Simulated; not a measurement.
# Y2Fe3S6, r2SCAN: a self-consistent calculation at fixed positions

Program: an electronic-structure code (development build), plane waves with its own PAW datasets. The cell is a crystal's, with a point defect. It was generated, and needn't be a real material.

## Input

Lengths are in Å, energies in eV and positions fractional. Keys for the starting density, mixing and convergence are left out.

```yaml
crystal:
  lattice:
    - [4.423679, 5.365892, -0.113893]
    - [4.459324, -5.395998, 0.042241]
    - [0.042693, 0.078575, -5.501933]
  atoms:
    - { symbol: "Y", position: [0.678029, 0.355428, 0.762984] }
    - { symbol: "Y", position: [0.313702, 0.677369, 0.270027] }
    - { symbol: Fe, position: [0.862859, 0.876373, 0.009349] }
    - { symbol: Fe, position: [0.162123, 0.177229, 0.543795] }
    - { symbol: Fe, position: [0.160508, 0.200391, 0.026244] }
    - { symbol: S, position: [0.118925, 0.854793, 0.805146] }
    - { symbol: S, position: [0.942668, 0.11378, 0.237041] }
    - { symbol: S, position: [0.561759, 0.819265, 0.793582] }
    - { symbol: S, position: [0.401643, 0.113802, 0.217752] }
    - { symbol: S, position: [0.843589, 0.591894, 0.257472] }
    - { symbol: S, position: [0.157182, 0.442309, 0.726071] }
  symmetry: { detect: false, time_reversal: true }
kpoints:
  mp_grid: { grid: [3, 3, 4], shift: [0.5, 0.5, 0.0] }
magnetization:
  spin_polarized: true
scf:
  occupations: { method: gaussian, width: 0.013 }
  lower_state_search: "off"
hamiltonian:
  pseudopotentials: { kind: paw }
  xc: r2scan
total_charge: 1
basis:
  ecutwfc: 500
```

## Result

- Free energy: -26625.8919 eV per cell, -2420.5356 eV per atom (its zero depends on the PAW datasets)
- Energy extrapolated to zero smearing: -26625.8919 eV per cell
- Valence electrons: 105
- k-points at the start of the run: 19
- Spin: collinear
- Total spin moment of the cell: about 3.0 μB

Electrons near each atom are the smooth valence density's integral over a sphere (radii in Å: Y 1.40, Fe 1.40, S 1.32). The spheres may overlap, only waves up to 11 Å⁻¹ are summed, and the values aren't ionic charges. The spin moments are the program's own, from other spheres that don't overlap.

| Atom | Electrons | Spin moment, μB |
|---|---|---|
| Y 1 | 8.34 | -0.01 |
| Y 2 | 8.41 | -0.01 |
| Fe 3 | 15.81 | -3.13 |
| Fe 4 | 15.55 | 3.04 |
| Fe 5 | 16.18 | 2.65 |
| S 6 | 5.34 | 0.01 |
| S 7 | 6.00 | 0.03 |
| S 8 | 5.15 | -0.09 |
| S 9 | 5.32 | 0.13 |
| S 10 | 5.16 | -0.10 |
| S 11 | 5.43 | 0.10 |

Long-wave Fourier components of the smooth valence density, as its integral over the cell times exp(-iG·r), in electrons:

| h k l | d, Å | Re | Im |
|---|---|---|---|
| 0 1 0 | 6.873 | 16.1 | -12.8 |
| 1 0 0 | 6.826 | 23.2 | -16.8 |
| 0 0 1 | 5.500 | 17.5 | 0.24 |
| 1 -1 0 | 5.379 | 32.4 | 4.34 |
| 1 1 0 | 4.441 | -9.34 | -11.9 |
| 1 0 1 | 4.348 | 4.38 | 8.96 |
| 0 1 -1 | 4.307 | 5.73 | 11.7 |
| 0 1 1 | 4.282 | 15.8 | 5.19 |
| 1 0 -1 | 4.220 | 11.8 | 12.0 |
| 1 -1 1 | 3.902 | 15.9 | 0.93 |
| 1 -1 -1 | 3.791 | 9.61 | 0.78 |
| 1 1 1 | 3.482 | -0.63 | 12.4 |
| 0 2 0 | 3.437 | -20.3 | -5.14 |
| 1 1 -1 | 3.429 | -3.04 | 11.1 |

This state isn't known to be the ground state.
